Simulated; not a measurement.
# LaNi2B2, PBE: a self-consistent calculation at fixed positions

Program: an electronic-structure code (development build), plane waves with its own PAW datasets. The cell is a known structure type with other elements put in, then strained and with its atoms displaced. It was generated, and needn't be a real material.

## Input

Lengths are in Å, energies in eV and positions fractional. Keys for the starting density, mixing and convergence are left out.

```yaml
crystal:
  lattice:
    - [0.07097, 3.739804, 0.02836]
    - [3.709818, 0.07097, 0.050856]
    - [1.818557, 1.865328, -5.05297]
  atoms:
    - { symbol: La, position: [0.051677, 0.041283, 0.981272] }
    - { symbol: Ni, position: [0.715987, 0.271399, 0.47217] }
    - { symbol: Ni, position: [0.265681, 0.749739, 0.485851] }
    - { symbol: B, position: [0.451728, 0.399212, 0.242791] }
    - { symbol: B, position: [0.63059, 0.63871, 0.739815] }
kpoints:
  mp_grid: { grid: [5, 5, 4], shift: [0.5, 0.0, 0.5] }
magnetization:
  spin_polarized: false
scf:
  occupations: { method: fermi_dirac }
  lower_state_search: "off"
hamiltonian:
  pseudopotentials: { kind: paw }
  xc: pbe
basis:
  ecutwfc: 420
```

## Result

- Free energy: -18241.6766 eV per cell, -3648.3353 eV per atom (its zero depends on the PAW datasets)
- Energy extrapolated to zero smearing: -18241.6126 eV per cell
- Valence electrons: 53
- k-points at the start of the run: 50
- Spin: not polarised

Electrons near each atom are the smooth valence density's integral over a sphere (radii in Å: La 1.40, Ni 1.38, B 1.15). The spheres may overlap, only waves up to 11 Å⁻¹ are summed, and the values aren't ionic charges.

| Atom | Electrons |
|---|---|
| La 1 | 8.31 |
| Ni 2 | 17.97 |
| Ni 3 | 17.78 |
| B 4 | 2.81 |
| B 5 | 2.56 |

Long-wave Fourier components of the smooth valence density, as its integral over the cell times exp(-iG·r), in electrons:

| h k l | d, Å | Re | Im |
|---|---|---|---|
| 0 0 1 | 5.091 | -24.7 | -3.37 |
| 1 0 0 | 3.525 | -2.47 | -1.18 |
| 0 1 0 | 3.514 | 0.50 | -0.91 |
| 1 0 1 | 3.492 | 8.95 | 0.40 |
| 0 1 1 | 3.453 | 3.44 | -0.52 |
| 1 1 1 | 2.683 | -20.3 | -5.29 |
| 1 -1 0 | 2.583 | -19.3 | -3.52 |
| 0 0 2 | 2.545 | 24.6 | 6.94 |
| 0 1 -1 | 2.538 | 6.70 | -1.83 |
| 1 0 -1 | 2.531 | 6.32 | -1.75 |
| 1 0 2 | 2.494 | -1.32 | -2.41 |
| 0 1 2 | 2.470 | 4.45 | 0.00 |
| 1 1 0 | 2.404 | 26.4 | -1.71 |
| 1 1 2 | 2.344 | 24.2 | 5.20 |

This state isn't known to be the ground state.
